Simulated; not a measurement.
# LaZn, r2SCAN: a self-consistent calculation at fixed positions

Program: an electronic-structure code (development build), plane waves with its own PAW datasets. The cell is a known structure type with other elements put in, at an estimated volume. It was generated, and needn't be a real material.

## Input

Lengths are in Å, energies in eV and positions fractional. Keys for the starting density, mixing and convergence are left out.

```yaml
crystal:
  lattice:
    - [3.696835, 0.0, 0.0]
    - [0.0, 3.696835, 0.0]
    - [0.0, 0.0, 3.696835]
  atoms:
    - { symbol: La, position: [0.5, 0.5, 0.5] }
    - { symbol: Zn, position: [0.0, 0.0, 0.0] }
kpoints:
  mp_grid: { grid: [5, 5, 5], shift: [0.5, 0.5, 0.5] }
magnetization:
  spin_polarized: false
scf:
  occupations: { method: fermi_dirac }
  lower_state_search: "off"
hamiltonian:
  pseudopotentials: { kind: paw }
  xc: r2scan
basis:
  ecutwfc: 500
```

## Result

- Free energy: -9590.9859 eV per cell, -4795.4929 eV per atom (its zero depends on the PAW datasets)
- Energy extrapolated to zero smearing: -9590.9439 eV per cell
- Valence electrons: 23
- k-points at the start of the run: 10
- Spin: not polarised

Electrons near each atom are the smooth valence density's integral over a sphere (radii in Å: La 1.40, Zn 1.40). The spheres may overlap, only waves up to 11 Å⁻¹ are summed, and the values aren't ionic charges.

| Atom | Electrons |
|---|---|
| La 1 | 8.21 |
| Zn 2 | 11.25 |

Long-wave Fourier components of the smooth valence density, as its integral over the cell times exp(-iG·r), in electrons:

| h k l | d, Å | Re | Im |
|---|---|---|---|
| 0 0 1 | 3.697 | 4.03 | 0.00 |
| 0 1 0 | 3.697 | 4.03 | 0.00 |
| 1 0 0 | 3.697 | 4.03 | 0.00 |
| 0 1 1 | 2.614 | 10.8 | 0.00 |
| 0 1 -1 | 2.614 | 10.8 | 0.00 |
| 1 0 1 | 2.614 | 10.8 | 0.00 |
| 1 0 -1 | 2.614 | 10.8 | 0.00 |
| 1 1 0 | 2.614 | 10.8 | 0.00 |
| 1 -1 0 | 2.614 | 10.8 | 0.00 |
| 1 1 1 | 2.134 | 4.80 | 0.00 |
| 1 1 -1 | 2.134 | 4.80 | 0.00 |
| 1 -1 1 | 2.134 | 4.80 | 0.00 |
| 1 -1 -1 | 2.134 | 4.80 | 0.00 |
| 0 0 2 | 1.848 | 6.95 | 0.00 |

This state isn't known to be the ground state.
